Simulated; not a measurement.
# PdIn2, r2SCAN: a self-consistent calculation at fixed positions

Program: an electronic-structure code (development build), plane waves with its own PAW datasets. The cell is a known structure type with other elements put in, at an estimated volume. It was generated, and needn't be a real material.

## Input

Lengths are in Å, energies in eV and positions fractional. Keys for the starting density, mixing and convergence are left out.

```yaml
crystal:
  lattice:
    - [0.0, 3.480109, 0.0]
    - [3.480109, 0.0, 0.0]
    - [1.740054, 1.740054, -5.920253]
  atoms:
    - { symbol: Pd, position: [0.0, 0.0, 0.0] }
    - { symbol: In, position: [0.33, 0.33, 0.34] }
    - { symbol: In, position: [0.67, 0.67, 0.66] }
kpoints:
  mp_grid: { grid: [5, 5, 3], shift: [0.0, 0.0, 0.0] }
magnetization:
  spin_polarized: false
scf:
  occupations: { method: fermi_dirac, width: 0.0868 }
  lower_state_search: "off"
hamiltonian:
  pseudopotentials: { kind: paw }
  xc: r2scan
basis:
  ecutwfc: 500
```

## Result

- Free energy: -18209.3658 eV per cell, -6069.7886 eV per atom (its zero depends on the PAW datasets)
- Energy extrapolated to zero smearing: -18209.3484 eV per cell
- Valence electrons: 44
- k-points at the start of the run: 24
- Spin: not polarised

Electrons near each atom are the smooth valence density's integral over a sphere (radii in Å: Pd 1.40, In 1.40). The spheres may overlap, only waves up to 11 Å⁻¹ are summed, and the values aren't ionic charges.

| Atom | Electrons |
|---|---|
| Pd 1 | 17.02 |
| In 2 | 11.35 |
| In 3 | 11.35 |

Long-wave Fourier components of the smooth valence density, as its integral over the cell times exp(-iG·r), in electrons:

| h k l | d, Å | Re | Im |
|---|---|---|---|
| 0 0 1 | 5.920 | 4.23 | 0.00 |
| 0 1 0 | 3.339 | 4.72 | 0.00 |
| 0 1 1 | 3.339 | 4.72 | 0.00 |
| 1 0 0 | 3.339 | 4.72 | 0.00 |
| 1 0 1 | 3.339 | 4.72 | 0.00 |
| 0 0 2 | 2.960 | 5.29 | 0.00 |
| 0 1 2 | 2.610 | 23.5 | 0.00 |
| 1 0 2 | 2.610 | 23.5 | 0.00 |
| 0 1 -1 | 2.610 | 23.4 | 0.00 |
| 1 0 -1 | 2.610 | 23.4 | 0.00 |
| 1 1 1 | 2.461 | 22.1 | 0.00 |
| 1 -1 0 | 2.461 | 22.1 | 0.00 |
| 1 1 0 | 2.272 | 2.80 | 0.00 |
| 1 -1 1 | 2.272 | 2.80 | 0.00 |

This state isn't known to be the ground state.
